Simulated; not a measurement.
# Sn2S4N4C4, PBE: a self-consistent calculation at fixed positions

Program: an electronic-structure code (development build), plane waves with its own PAW datasets. The cell matches entry 7237580 of the Crystallography Open Database, at 1.012 times its volume per atom.

## Input

Lengths are in Å, energies in eV and positions fractional. Keys for the starting density, mixing and convergence are left out.

```yaml
crystal:
  lattice:
    - [4.898621, 0.0, 0.0]
    - [-0.320209, 5.68295, 0.0]
    - [-1.302072, -1.916659, 9.959033]
  atoms:
    - { symbol: Sn, position: [0.67838, 0.18264, 0.24364] }
    - { symbol: Sn, position: [0.32162, 0.81736, 0.75636] }
    - { symbol: S, position: [0.23741, 0.86145, 0.09592] }
    - { symbol: S, position: [0.76259, 0.13855, 0.90408] }
    - { symbol: S, position: [0.1209, 0.2832, 0.62518] }
    - { symbol: S, position: [0.8791, 0.7168, 0.37482] }
    - { symbol: "N", position: [0.3627, 0.4093, 0.15043] }
    - { symbol: "N", position: [0.6373, 0.5907, 0.84957] }
    - { symbol: "N", position: [0.4208, 0.2229, 0.40715] }
    - { symbol: "N", position: [0.5792, 0.7771, 0.59285] }
    - { symbol: C, position: [0.3161, 0.598, 0.12839] }
    - { symbol: C, position: [0.6839, 0.402, 0.87161] }
    - { symbol: C, position: [0.3003, 0.2494, 0.49937] }
    - { symbol: C, position: [0.6997, 0.7506, 0.50063] }
kpoints:
  mp_grid: { grid: [4, 3, 2], shift: [0.0, 0.0, 0.0] }
magnetization:
  spin_polarized: false
scf:
  occupations: { method: methfessel_paxton, width: 0.0349 }
  lower_state_search: "off"
hamiltonian:
  pseudopotentials: { kind: paw }
  xc: pbe
basis:
  ecutwfc: 420
```

## Result

- Free energy: -18194.0902 eV per cell, -1299.5779 eV per atom (its zero depends on the PAW datasets)
- Energy extrapolated to zero smearing: -18194.0902 eV per cell
- Valence electrons: 88
- k-points at the start of the run: 14
- Spin: not polarised

Electrons near each atom are the smooth valence density's integral over a sphere (radii in Å: Sn 1.40, S 1.32, N 1.02, C 1.06). The spheres may overlap, only waves up to 11 Å⁻¹ are summed, and the values aren't ionic charges.

| Atom | Electrons |
|---|---|
| Sn 1 | 12.03 |
| Sn 2 | 12.03 |
| S 3 | 5.62 |
| S 4 | 5.62 |
| S 5 | 5.62 |
| S 6 | 5.62 |
| N 7 | 5.35 |
| N 8 | 5.35 |
| N 9 | 5.38 |
| N 10 | 5.38 |
| C 11 | 4.85 |
| C 12 | 4.85 |
| C 13 | 4.85 |
| C 14 | 4.85 |

Long-wave Fourier components of the smooth valence density, as its integral over the cell times exp(-iG·r), in electrons:

| h k l | d, Å | Re | Im |
|---|---|---|---|
| 0 0 1 | 9.959 | -2.42 | 0.00 |
| 0 1 0 | 5.580 | 2.20 | 0.00 |
| 0 1 -1 | 5.316 | 13.5 | 0.00 |
| 0 0 2 | 4.979 | -12.0 | 0.00 |
| 1 0 0 | 4.843 | -20.1 | 0.00 |
| 1 0 -1 | 4.617 | -7.95 | 0.00 |
| 0 1 1 | 4.518 | -18.4 | 0.00 |
| 1 0 1 | 4.133 | 5.71 | 0.00 |
| 0 1 -2 | 4.123 | -6.59 | 0.00 |
| 1 -1 0 | 3.814 | -6.29 | 0.00 |
| 1 0 -2 | 3.743 | 22.6 | 0.00 |
| 1 -1 1 | 3.584 | -16.1 | 0.00 |
| 1 1 -1 | 3.575 | -4.44 | 0.00 |
| 1 -1 -1 | 3.539 | -4.98 | 0.00 |

This state isn't known to be the ground state.
